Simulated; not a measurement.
# Hf2W4, a composed functional: a self-consistent calculation at fixed positions

Program: an electronic-structure code (development build), plane waves with its own PAW datasets. The cell is a known structure type with other elements put in, then strained and with its atoms displaced. It was generated, and needn't be a real material.

## Input

Lengths are in Å, energies in eV and positions fractional. Keys for the starting density, mixing and convergence are left out.

```yaml
crystal:
  lattice:
    - [0.007288, 3.871781, 3.761095]
    - [4.031533, -0.08573, 3.854112]
    - [3.933595, 3.866861, 0.012207]
  atoms:
    - { symbol: Hf, position: [0.985717, 0.969395, 0.04286], spin: 0.0 }
    - { symbol: Hf, position: [0.216589, 0.244311, 0.247807], spin: 0.0 }
    - { symbol: W, position: [0.61463, 0.610556, 0.63075], spin: 1.0 }
    - { symbol: W, position: [0.122868, 0.626308, 0.604512], spin: 1.0 }
    - { symbol: W, position: [0.622753, 0.604591, 0.128498], spin: 1.0 }
    - { symbol: W, position: [0.647432, 0.100759, 0.671946], spin: 1.0 }
kpoints:
  mp_grid: { grid: [2, 2, 2], shift: [0, 0, 0] }
magnetization:
  spin_polarized: true
scf:
  occupations: { method: fermi_dirac }
hamiltonian:
  pseudopotentials: { kind: paw }
  xc:
    exchange: pbe
    correlation: pbe
    exx: { coeff: 0.295, omega: 0.3 }
basis:
  ecutwfc: 420
```

## Result

The hybrid ran on the mesh above. Its free energy and density were then corrected to a 4×4×4 mesh, by adding the change that a PBE run showed between the two meshes.

- Free energy: -72986.5583 eV per cell, -12164.4264 eV per atom (its zero depends on the PAW datasets)
- Valence electrons: 108
- k-points at the start of the run: 8
- Spin: collinear, with every site's spin moment under 0.01 μB

Electrons near each atom are the smooth valence density's integral over a sphere (radii in Å: Hf 1.40, W 1.40). The spheres may overlap, only waves up to 11 Å⁻¹ are summed, and the values aren't ionic charges.

| Atom | Electrons |
|---|---|
| Hf 1 | 23.78 |
| Hf 2 | 23.78 |
| W 3 | 12.50 |
| W 4 | 12.51 |
| W 5 | 12.51 |
| W 6 | 12.47 |

Long-wave Fourier components of the smooth valence density, as its integral over the cell times exp(-iG·r), in electrons:

| h k l | d, Å | Re | Im |
|---|---|---|---|
| 0 1 0 | 4.604 | 6.59 | -2.95 |
| 1 1 1 | 4.472 | 0.50 | 7.67 |
| 1 0 0 | 4.458 | 11.7 | -3.84 |
| 0 0 1 | 4.455 | 7.87 | -11.4 |
| 0 1 1 | 3.977 | 2.00 | -2.63 |
| 1 0 1 | 3.911 | -4.84 | -7.26 |
| 1 1 0 | 3.800 | 2.44 | 0.89 |
| 1 -1 0 | 2.820 | 33.1 | 2.05 |
| 1 2 1 | 2.785 | 31.8 | 10.0 |
| 1 1 2 | 2.758 | 30.2 | -2.83 |
| 0 1 -1 | 2.754 | 31.5 | 3.76 |
| 1 0 -1 | 2.712 | 30.8 | 10.9 |
| 2 1 1 | 2.698 | 29.8 | 5.02 |
| 0 2 1 | 2.422 | 20.8 | 24.2 |

This state isn't known to be the ground state.
